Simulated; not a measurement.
# Cs2Cl6Re, r2SCAN: a self-consistent calculation at fixed positions

Program: an electronic-structure code (development build), plane waves with its own PAW datasets. The cell is strained, with displaced atoms. It was generated, and needn't be a real material.

## Input

Lengths are in Å, energies in eV and positions fractional. Keys for the starting density, mixing and convergence are left out.

```yaml
crystal:
  lattice:
    - [-0.209422, 5.227779, 5.134535]
    - [5.052585, -0.135817, 5.06093]
    - [4.943032, 5.044621, -0.026264]
  atoms:
    - { symbol: Cs, position: [0.287785, 0.22479, 0.244499] }
    - { symbol: Cs, position: [0.785032, 0.772377, 0.708537] }
    - { symbol: Cl, position: [0.804501, 0.231045, 0.196575] }
    - { symbol: Cl, position: [0.254773, 0.772771, 0.243844] }
    - { symbol: Cl, position: [0.228195, 0.773822, 0.77423] }
    - { symbol: Cl, position: [0.780578, 0.24805, 0.789977] }
    - { symbol: Cl, position: [0.212005, 0.255061, 0.765666] }
    - { symbol: Cl, position: [0.799519, 0.753451, 0.2381] }
    - { symbol: Re, position: [0.967244, 0.986103, 0.999939] }
kpoints:
  mp_grid: { grid: [3, 3, 3], shift: [0.0, 0.0, 0.0] }
magnetization:
  spin_polarized: false
scf:
  occupations: { method: fermi_dirac, width: 0.011 }
  lower_state_search: "off"
hamiltonian:
  pseudopotentials: { kind: paw }
  xc: r2scan
basis:
  ecutwfc: 500
```

## Result

- Free energy: -28764.9781 eV per cell, -3196.1087 eV per atom (its zero depends on the PAW datasets)
- Energy extrapolated to zero smearing: -28764.9718 eV per cell
- Valence electrons: 75
- k-points at the start of the run: 14
- Spin: not polarised

Electrons near each atom are the smooth valence density's integral over a sphere (radii in Å: Cs 1.40, Cl 1.28, Re 1.40). The spheres may overlap, only waves up to 11 Å⁻¹ are summed, and the values aren't ionic charges.

| Atom | Electrons |
|---|---|
| Cs 1 | 6.68 |
| Cs 2 | 6.69 |
| Cl 3 | 6.32 |
| Cl 4 | 6.18 |
| Cl 5 | 6.30 |
| Cl 6 | 6.44 |
| Cl 7 | 6.22 |
| Cl 8 | 6.47 |
| Re 9 | 14.07 |

Long-wave Fourier components of the smooth valence density, as the integral over the cell of the density times exp(-iG·r), in electrons:

| h k l | d, Å | Re | Im |
|---|---|---|---|
| 1 0 0 | 6.111 | 19.2 | 1.76 |
| 0 1 0 | 5.995 | 16.9 | 0.95 |
| 0 0 1 | 5.830 | 16.5 | -0.13 |
| 1 1 1 | 5.789 | 16.8 | 2.55 |
| 1 0 1 | 5.196 | 11.2 | 5.16 |
| 1 1 0 | 5.110 | 11.2 | 3.40 |
| 0 1 1 | 5.095 | 11.8 | -3.90 |
| 1 -1 0 | 3.756 | 9.41 | 0.28 |
| 2 1 1 | 3.659 | 9.27 | 5.30 |
| 1 0 -1 | 3.643 | 9.98 | 0.62 |
| 0 1 -1 | 3.628 | 8.71 | -1.37 |
| 1 2 1 | 3.574 | 8.08 | 1.37 |
| 1 1 2 | 3.531 | 9.81 | 5.22 |
| 2 0 1 | 3.191 | 11.7 | 3.53 |

This state isn't known to be the ground state.
